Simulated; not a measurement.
# SbMn3N, PBE: a self-consistent calculation at fixed positions

Program: an electronic-structure code (development build), plane waves with its own PAW datasets. The cell is a known structure type with other elements put in, at an estimated volume. It was generated, and needn't be a real material.

## Input

Lengths are in Å, energies in eV and positions fractional. Keys for the starting density, mixing and convergence are left out.

```yaml
crystal:
  lattice:
    - [4.089804, 0.0, 0.0]
    - [0.0, 4.089804, 0.0]
    - [0.0, 0.0, 4.089804]
  atoms:
    - { symbol: Sb, position: [0.0, 0.0, 0.0] }
    - { symbol: Mn, position: [0.0, 0.5, 0.5] }
    - { symbol: Mn, position: [0.5, 0.0, 0.5] }
    - { symbol: Mn, position: [0.5, 0.5, 0.0] }
    - { symbol: "N", position: [0.5, 0.5, 0.5] }
kpoints:
  mp_grid: { grid: [5, 5, 5], shift: [0.0, 0.0, 0.0] }
magnetization:
  spin_polarized: false
scf:
  occupations: { method: fermi_dirac, width: 0.0125 }
  lower_state_search: "off"
hamiltonian:
  pseudopotentials: { kind: paw }
  xc: pbe
basis:
  ecutwfc: 420
```

## Result

- Free energy: -18563.9495 eV per cell, -3712.7899 eV per atom (its zero depends on the PAW datasets)
- Energy extrapolated to zero smearing: -18563.9458 eV per cell
- Valence electrons: 65
- k-points at the start of the run: 10
- Spin: not polarised

Electrons near each atom are the smooth valence density's integral over a sphere (radii in Å: Sb 1.40, Mn 1.40, N 1.02). The spheres may overlap, only waves up to 11 Å⁻¹ are summed, and the values aren't ionic charges.

| Atom | Electrons |
|---|---|
| Sb 1 | 13.13 |
| Mn 2 | 14.67 |
| Mn 3 | 14.67 |
| Mn 4 | 14.67 |
| N 5 | 4.94 |

Long-wave Fourier components of the smooth valence density, as its integral over the cell times exp(-iG·r), in electrons:

| h k l | d, Å | Re | Im |
|---|---|---|---|
| 0 0 1 | 4.090 | -5.16 | 0.00 |
| 0 1 0 | 4.090 | -5.16 | 0.00 |
| 1 0 0 | 4.090 | -5.16 | 0.00 |
| 0 1 1 | 2.892 | 1.57 | 0.00 |
| 0 1 -1 | 2.892 | 1.57 | 0.00 |
| 1 0 1 | 2.892 | 1.57 | 0.00 |
| 1 0 -1 | 2.892 | 1.57 | 0.00 |
| 1 1 0 | 2.892 | 1.57 | 0.00 |
| 1 -1 0 | 2.892 | 1.57 | 0.00 |
| 1 1 1 | 2.361 | 30.6 | 0.00 |
| 1 1 -1 | 2.361 | 30.6 | 0.00 |
| 1 -1 1 | 2.361 | 30.6 | 0.00 |
| 1 -1 -1 | 2.361 | 30.6 | 0.00 |
| 0 0 2 | 2.045 | 31.1 | 0.00 |

This state isn't known to be the ground state.
